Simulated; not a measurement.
# I, PBE: a self-consistent calculation at fixed positions

Program: an electronic-structure code (development build), plane waves with its own PAW datasets. The system is an isolated atom, molecule or cluster in a periodic box.

## Input

Lengths are in Å, energies in eV and positions fractional. Keys for the starting density, mixing and convergence are left out.

```yaml
crystal:
  lattice:
    - [8.954688, 0.0, 0.0]
    - [0.0, 9.218244, 0.0]
    - [0.0, 0.0, 8.658153]
  atoms:
    - { symbol: I, position: [0.5, 0.5, 0.5], spin: 1.0 }
kpoints:
  mp_grid: { grid: [1, 1, 1], shift: [0.0, 0.0, 0.0] }
magnetization:
  spin_polarized: true
scf:
  occupations: { method: cold, width: 0.0694 }
hamiltonian:
  pseudopotentials: { kind: paw }
  xc: pbe
basis:
  ecutwfc: 420
```

## Result

- Free energy: -7511.5809 eV per cell, -7511.5809 eV per atom (its zero depends on the PAW datasets)
- Energy extrapolated to zero smearing: -7511.5835 eV per cell
- Valence electrons: 17
- k-points at the start of the run: 1
- Spin: collinear
- Total spin moment of the cell: about 1.0 μB

Electrons near each atom are the smooth valence density's integral over a sphere (radii in Å: I 1.40). The spheres may overlap, only waves up to 11 Å⁻¹ are summed, and the values aren't ionic charges. The spin moments are the program's own, from other spheres that don't overlap.

| Atom | Electrons | Spin moment, μB |
|---|---|---|
| I 1 | 14.88 | 1.00 |

Long-wave Fourier components of the smooth valence density, as its integral over the cell times exp(-iG·r), in electrons:

| h k l | d, Å | Re | Im |
|---|---|---|---|
| 0 1 0 | 9.218 | -15.9 | 0.00 |
| 1 0 0 | 8.955 | -15.8 | 0.00 |
| 0 0 1 | 8.658 | -15.9 | 0.00 |
| 1 1 0 | 6.423 | 14.8 | 0.00 |
| 1 -1 0 | 6.423 | 14.8 | 0.00 |
| 0 1 1 | 6.311 | 14.8 | 0.00 |
| 0 1 -1 | 6.311 | 14.8 | 0.00 |
| 1 0 1 | 6.224 | 14.8 | 0.00 |
| 1 0 -1 | 6.224 | 14.8 | 0.00 |
| 1 1 1 | 5.159 | -13.9 | 0.00 |
| 1 1 -1 | 5.159 | -13.9 | 0.00 |
| 1 -1 1 | 5.159 | -13.9 | 0.00 |
| 1 -1 -1 | 5.159 | -13.9 | 0.00 |
| 0 2 0 | 4.609 | 13.1 | 0.00 |

A later search on this cell and these settings reached a lower state, so the state above isn't the ground state.
